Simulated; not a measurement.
# Zn2Cu4O8, PBE +U: a self-consistent calculation at fixed positions

Program: an electronic-structure code (development build), plane waves with its own PAW datasets. The cell is a known structure type with other elements put in, at an estimated volume. It was generated, and needn't be a real material.

## Input

Lengths are in Å, energies in eV and positions fractional. Keys for the starting density, mixing and convergence are left out.

```yaml
crystal:
  lattice:
    - [0.0, 4.0212925, 4.0212925]
    - [4.0212925, 0.0, 4.0212925]
    - [4.0212925, 4.0212925, 0.0]
  atoms:
    - { symbol: Zn, position: [0.125, 0.125, 0.125] }
    - { symbol: Zn, position: [0.875, 0.875, 0.875] }
    - { symbol: Cu, position: [0.5, 0.5, 0.5], spin: 1.0 }
    - { symbol: Cu, position: [0.0, 0.5, 0.5], spin: 1.0 }
    - { symbol: Cu, position: [0.5, 0.5, 0.0], spin: 1.0 }
    - { symbol: Cu, position: [0.5, 0.0, 0.5], spin: 1.0 }
    - { symbol: O, position: [0.2642, 0.2642, 0.2642] }
    - { symbol: O, position: [0.2926, 0.7358, 0.7358] }
    - { symbol: O, position: [0.2642, 0.2642, 0.7074] }
    - { symbol: O, position: [0.7358, 0.2926, 0.7358] }
    - { symbol: O, position: [0.7074, 0.2642, 0.2642] }
    - { symbol: O, position: [0.7358, 0.7358, 0.7358] }
    - { symbol: O, position: [0.2642, 0.7074, 0.2642] }
    - { symbol: O, position: [0.7358, 0.7358, 0.2926] }
kpoints:
  mp_grid: { grid: [4, 4, 4], shift: [0.0, 0.0, 0.0] }
magnetization:
  spin_polarized: true
scf:
  occupations: { method: fermi_dirac }
hamiltonian:
  pseudopotentials: { kind: paw }
  xc: pbe
  hubbard:
    projectors: all-electron-ortho-atomic
    sites: [{ species: Cu, l: d, u_eff: 5.3 }]
basis:
  ecutwfc: 420
```

## Result

- Free energy: -37660.2531 eV per cell, -2690.0181 eV per atom (its zero depends on the PAW datasets)
- Energy extrapolated to zero smearing: -37660.2188 eV per cell
- Valence electrons: 148
- k-points at the start of the run: 8
- Spin: collinear
- Total spin moment of the cell: about 7.8 μB

Electrons near each atom are the smooth valence density's integral over a sphere (radii in Å: Zn 1.40, Cu 1.40, O 0.95). The spheres may overlap, only waves up to 11 Å⁻¹ are summed, and the values aren't ionic charges. The spin moments are the program's own, from other spheres that don't overlap.

| Atom | Electrons | Spin moment, μB |
|---|---|---|
| Zn 1 | 11.87 | 0.06 |
| Zn 2 | 11.87 | 0.06 |
| Cu 3 | 19.99 | 0.93 |
| Cu 4 | 19.99 | 0.93 |
| Cu 5 | 19.99 | 0.93 |
| Cu 6 | 19.99 | 0.93 |
| O 7 | 5.74 | 0.44 |
| O 8 | 5.74 | 0.44 |
| O 9 | 5.74 | 0.44 |
| O 10 | 5.74 | 0.44 |
| O 11 | 5.74 | 0.44 |
| O 12 | 5.74 | 0.44 |
| O 13 | 5.74 | 0.44 |
| O 14 | 5.74 | 0.44 |

Long-wave Fourier components of the smooth valence density, as its integral over the cell times exp(-iG·r), in electrons:

| h k l | d, Å | Re | Im |
|---|---|---|---|
| 0 0 1 | 4.643 | -24.7 | 0.00 |
| 0 1 0 | 4.643 | -24.7 | 0.00 |
| 1 0 0 | 4.643 | -24.7 | 0.00 |
| 1 1 1 | 4.643 | 24.7 | 0.00 |
| 0 1 -1 | 2.844 | 17.3 | 0.00 |
| 1 0 -1 | 2.844 | 17.3 | 0.00 |
| 1 1 2 | 2.844 | -17.3 | 0.00 |
| 1 2 1 | 2.844 | -17.3 | 0.00 |
| 1 -1 0 | 2.844 | 17.3 | 0.00 |
| 2 1 1 | 2.844 | -17.3 | 0.00 |
| 0 1 2 | 2.425 | -34.9 | 0.00 |
| 0 2 1 | 2.425 | -34.9 | 0.00 |
| 1 0 2 | 2.425 | -34.9 | 0.00 |
| 1 1 -1 | 2.425 | 34.9 | 0.00 |

This state isn't known to be the ground state.
